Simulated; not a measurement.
# BY2, r2SCAN: a self-consistent calculation at fixed positions

Program: an electronic-structure code (development build), plane waves with its own PAW datasets. The cell is a known structure type with other elements put in, at an estimated volume. It was generated, and needn't be a real material.

## Input

Lengths are in Å, energies in eV and positions fractional. Keys for the starting density, mixing and convergence are left out.

```yaml
crystal:
  lattice:
    - [1.798664, 3.115373, 0.0]
    - [-1.798664, 3.115373, 0.0]
    - [0.0, -2.076915, 5.94255]
  atoms:
    - { symbol: B, position: [0.0, 0.0, 0.0] }
    - { symbol: "Y", position: [0.25793, 0.25793, 0.77379] }
    - { symbol: "Y", position: [0.74207, 0.74207, 0.22621] }
kpoints:
  mp_grid: { grid: [6, 6, 3], shift: [0.0, 0.0, 0.5] }
magnetization:
  spin_polarized: false
scf:
  occupations: { method: fermi_dirac }
  lower_state_search: "off"
hamiltonian:
  pseudopotentials: { kind: paw }
  xc: r2scan
basis:
  ecutwfc: 500
```

## Result

- Free energy: -7875.7432 eV per cell, -2625.2477 eV per atom (its zero depends on the PAW datasets)
- Energy extrapolated to zero smearing: -7875.6707 eV per cell
- Valence electrons: 25
- k-points at the start of the run: 34
- Spin: not polarised

Electrons near each atom are the smooth valence density's integral over a sphere (radii in Å: B 1.15, Y 1.40). The spheres may overlap, only waves up to 11 Å⁻¹ are summed, and the values aren't ionic charges.

| Atom | Electrons |
|---|---|
| B 1 | 2.92 |
| Y 2 | 9.03 |
| Y 3 | 9.03 |

Long-wave Fourier components of the smooth valence density, as its integral over the cell times exp(-iG·r), in electrons:

| h k l | d, Å | Re | Im |
|---|---|---|---|
| 0 0 1 | 5.943 | 5.34 | 0.00 |
| 0 1 0 | 3.069 | 1.09 | 0.00 |
| 1 1 -1 | 3.069 | 1.09 | 0.00 |
| 1 0 0 | 3.069 | 1.09 | 0.00 |
| 0 0 2 | 2.971 | -8.36 | 0.00 |
| 0 1 -1 | 2.941 | -8.77 | 0.00 |
| 1 1 0 | 2.941 | -8.77 | 0.00 |
| 1 0 -1 | 2.941 | -8.77 | 0.00 |
| 0 1 1 | 2.553 | 9.55 | 0.00 |
| 1 0 1 | 2.553 | 9.55 | 0.00 |
| 1 1 -2 | 2.553 | 9.55 | 0.00 |
| 0 1 -2 | 2.346 | -1.09 | 0.00 |
| 1 1 1 | 2.346 | -1.08 | 0.00 |
| 1 0 -2 | 2.346 | -1.09 | 0.00 |

This state isn't known to be the ground state.
